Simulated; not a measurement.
# Li3Si2Ba2, r2SCAN: a self-consistent calculation at fixed positions

Program: an electronic-structure code (development build), plane waves with its own PAW datasets. The cell is a crystal's, with a point defect. It was generated, and needn't be a real material.

## Input

Lengths are in Å, energies in eV and positions fractional. Keys for the starting density, mixing and convergence are left out.

```yaml
crystal:
  lattice:
    - [4.627922, -0.038732, 0.067418]
    - [-0.055156, 6.474634, -0.083244]
    - [0.088895, -0.077078, 5.986046]
  atoms:
    - { symbol: Li, position: [0.990479, 0.715357, 0.624395] }
    - { symbol: Li, position: [0.504204, 0.242513, 0.406207] }
    - { symbol: Li, position: [0.479752, 0.762876, 0.438539] }
    - { symbol: Si, position: [0.016263, 0.516863, 0.250253] }
    - { symbol: Si, position: [0.485016, 0.02075, 0.694119] }
    - { symbol: Ba, position: [0.01606, 0.052652, 0.132111] }
    - { symbol: Ba, position: [0.518457, 0.537072, 0.897823] }
kpoints:
  mp_grid: { grid: [4, 3, 3], shift: [0.0, 0.0, 0.5] }
magnetization:
  spin_polarized: false
scf:
  occupations: { method: fermi_dirac, width: 0.0292 }
  lower_state_search: "off"
hamiltonian:
  pseudopotentials: { kind: paw }
  xc: r2scan
basis:
  ecutwfc: 500
```

## Result

- Free energy: -13822.4635 eV per cell, -1974.6376 eV per atom (its zero depends on the PAW datasets)
- Energy extrapolated to zero smearing: -13822.4577 eV per cell
- Valence electrons: 37
- k-points at the start of the run: 19
- Spin: not polarised

Electrons near each atom are the smooth valence density's integral over a sphere (radii in Å: Li 1.40, Si 1.40, Ba 1.40). The spheres may overlap, only waves up to 11 Å⁻¹ are summed, and the values aren't ionic charges.

| Atom | Electrons |
|---|---|
| Li 1 | 2.68 |
| Li 2 | 2.78 |
| Li 3 | 2.90 |
| Si 4 | 3.16 |
| Si 5 | 3.15 |
| Ba 6 | 7.39 |
| Ba 7 | 7.43 |

Long-wave Fourier components of the smooth valence density, as its integral over the cell times exp(-iG·r), in electrons:

| h k l | d, Å | Re | Im |
|---|---|---|---|
| 0 1 0 | 6.472 | -0.45 | 1.73 |
| 0 0 1 | 5.983 | 3.36 | -1.75 |
| 1 0 0 | 4.626 | -2.25 | -0.53 |
| 0 1 -1 | 4.450 | 1.92 | 1.23 |
| 0 1 1 | 4.339 | -5.09 | -4.89 |
| 1 -1 0 | 3.793 | 4.82 | -0.81 |
| 1 1 0 | 3.735 | 4.62 | -1.23 |
| 1 0 1 | 3.712 | 1.37 | -6.35 |
| 1 0 -1 | 3.609 | 3.02 | 6.52 |
| 1 -1 1 | 3.261 | 8.46 | 1.88 |
| 0 2 0 | 3.236 | 3.59 | -5.28 |
| 1 1 1 | 3.181 | 4.88 | -3.92 |
| 1 1 -1 | 3.156 | 6.88 | -2.42 |
| 1 -1 -1 | 3.149 | 4.95 | 2.49 |

This state isn't known to be the ground state.
